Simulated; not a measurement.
# Bi2Hg4Br2Sr2, revPBE: a self-consistent calculation at fixed positions

Program: an electronic-structure code (development build), plane waves with its own PAW datasets. The cell is a known structure type with other elements put in, then strained and with its atoms displaced. It was generated, and needn't be a real material.

## Input

Lengths are in Å, energies in eV and positions fractional. Keys for the starting density, mixing and convergence are left out.

```yaml
crystal:
  lattice:
    - [6.51598, -0.009148, -0.110722]
    - [3.268161, -7.268373, 0.059818]
    - [0.108387, 0.101414, -6.404148]
  atoms:
    - { symbol: Bi, position: [0.099727, 0.837534, 0.766517] }
    - { symbol: Bi, position: [0.932879, 0.180256, 0.24425] }
    - { symbol: Hg, position: [0.230239, 0.976056, 0.001239] }
    - { symbol: Hg, position: [0.758635, 0.011227, 0.494624] }
    - { symbol: Hg, position: [0.779289, 0.990014, 0.979353] }
    - { symbol: Hg, position: [0.221275, 0.997697, 0.502498] }
    - { symbol: Br, position: [0.680511, 0.511027, 0.729472] }
    - { symbol: Br, position: [0.251659, 0.47912, 0.273507] }
    - { symbol: Sr, position: [0.392509, 0.214, 0.753618] }
    - { symbol: Sr, position: [0.577574, 0.77071, 0.289866] }
kpoints:
  mp_grid: { grid: [3, 3, 3], shift: [0.5, 0.0, 0.0] }
magnetization:
  spin_polarized: false
scf:
  occupations: { method: fermi_dirac }
  lower_state_search: "off"
hamiltonian:
  pseudopotentials: { kind: paw }
  xc: revpbe
basis:
  ecutwfc: 420
```

## Result

- Free energy: -92776.6477 eV per cell, -9277.6648 eV per atom (its zero depends on the PAW datasets)
- Energy extrapolated to zero smearing: -92776.5720 eV per cell
- Valence electrons: 144
- k-points at the start of the run: 14
- Spin: not polarised

Electrons near each atom are the smooth valence density's integral over a sphere (radii in Å: Bi 1.40, Hg 1.40, Br 1.40, Sr 1.40). The spheres may overlap, only waves up to 11 Å⁻¹ are summed, and the values aren't ionic charges.

| Atom | Electrons |
|---|---|
| Bi 1 | 13.69 |
| Bi 2 | 13.24 |
| Hg 3 | 19.29 |
| Hg 4 | 18.87 |
| Hg 5 | 19.03 |
| Hg 6 | 19.12 |
| Br 7 | 6.04 |
| Br 8 | 6.03 |
| Sr 9 | 8.14 |
| Sr 10 | 8.15 |

Long-wave Fourier components of the smooth valence density, as its integral over the cell times exp(-iG·r), in electrons:

| h k l | d, Å | Re | Im |
|---|---|---|---|
| 0 1 0 | 7.261 | 76.1 | 1.92 |
| 0 0 1 | 6.399 | -1.85 | 2.03 |
| 1 1 0 | 5.951 | 24.0 | -3.78 |
| 1 0 0 | 5.935 | 15.3 | -3.86 |
| 0 1 -1 | 4.878 | 9.55 | -0.21 |
| 0 1 1 | 4.727 | -6.14 | 6.62 |
| 1 0 1 | 4.450 | 11.3 | -3.96 |
| 1 1 1 | 4.397 | -9.35 | 4.37 |
| 1 1 -1 | 4.319 | 15.6 | -1.10 |
| 1 0 -1 | 4.259 | -3.22 | 0.54 |
| 1 2 0 | 3.892 | 18.2 | 2.85 |
| 1 -1 0 | 3.878 | 11.7 | 0.49 |
| 0 2 0 | 3.631 | 43.4 | 5.05 |
| 1 -1 1 | 3.386 | 32.9 | -1.33 |

This state isn't known to be the ground state.
